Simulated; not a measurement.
# Li4C4N4, a composed functional: a self-consistent calculation at fixed positions

Program: an electronic-structure code (development build), plane waves with its own PAW datasets. The cell matches entry 9008984 of the Crystallography Open Database, at 0.994 times its volume per atom.

## Input

Lengths are in Å, energies in eV and positions fractional. Keys for the starting density, mixing and convergence are left out.

```yaml
crystal:
  lattice:
    - [6.507618, 0.0, 0.0]
    - [0.0, 8.713421, 0.0]
    - [0.0, 0.0, 3.722917]
  atoms:
    - { symbol: Li, position: [0.471, 0.374, 0.25] }
    - { symbol: Li, position: [0.529, 0.626, 0.75] }
    - { symbol: Li, position: [0.971, 0.126, 0.75] }
    - { symbol: Li, position: [0.029, 0.874, 0.25] }
    - { symbol: C, position: [0.261, 0.19, 0.25] }
    - { symbol: C, position: [0.739, 0.81, 0.75] }
    - { symbol: C, position: [0.761, 0.31, 0.75] }
    - { symbol: C, position: [0.239, 0.69, 0.25] }
    - { symbol: "N", position: [0.142, 0.094, 0.25] }
    - { symbol: "N", position: [0.858, 0.906, 0.75] }
    - { symbol: "N", position: [0.642, 0.406, 0.75] }
    - { symbol: "N", position: [0.358, 0.594, 0.25] }
kpoints:
  mp_grid: { grid: [3, 2, 5], shift: [0.0, 0.5, 0.0] }
magnetization:
  spin_polarized: false
scf:
  occupations: { method: fermi_dirac }
  lower_state_search: "off"
hamiltonian:
  pseudopotentials: { kind: paw }
  xc: { exchange: r2scan, correlation: pbesol }
basis:
  ecutwfc: 500
```

## Result

- Free energy: -3380.0541 eV per cell, -281.6712 eV per atom (its zero depends on the PAW datasets)
- Energy extrapolated to zero smearing: -3380.0541 eV per cell
- Valence electrons: 48
- k-points at the start of the run: 6
- Spin: not polarised

Electrons near each atom are the smooth valence density's integral over a sphere (radii in Å: Li 1.40, C 1.06, N 1.02). The spheres may overlap, only waves up to 11 Å⁻¹ are summed, and the values aren't ionic charges.

| Atom | Electrons |
|---|---|
| Li 1 | 3.00 |
| Li 2 | 3.00 |
| Li 3 | 3.00 |
| Li 4 | 3.00 |
| C 5 | 4.63 |
| C 6 | 4.63 |
| C 7 | 4.63 |
| C 8 | 4.63 |
| N 9 | 5.47 |
| N 10 | 5.47 |
| N 11 | 5.47 |
| N 12 | 5.47 |

Long-wave Fourier components of the smooth valence density, as its integral over the cell times exp(-iG·r), in electrons:

| h k l | d, Å | Re | Im |
|---|---|---|---|
| 1 1 0 | 5.214 | 15.5 | 0.00 |
| 1 -1 0 | 5.214 | 15.5 | 0.00 |
| 0 2 0 | 4.357 | -2.68 | 0.00 |
| 1 2 0 | 3.620 | -16.9 | 0.00 |
| 1 -2 0 | 3.620 | 16.9 | 0.00 |
| 2 0 0 | 3.254 | -5.45 | 0.00 |
| 1 0 1 | 3.232 | -22.7 | 0.00 |
| 1 0 -1 | 3.232 | 22.7 | 0.00 |
| 2 1 0 | 3.048 | -4.00 | 0.00 |
| 2 -1 0 | 3.048 | 4.00 | 0.00 |
| 1 1 1 | 3.030 | 1.13 | 0.00 |
| 1 1 -1 | 3.030 | -1.13 | 0.00 |
| 1 -1 1 | 3.030 | -1.13 | 0.00 |
| 1 -1 -1 | 3.030 | 1.13 | 0.00 |

This state isn't known to be the ground state.
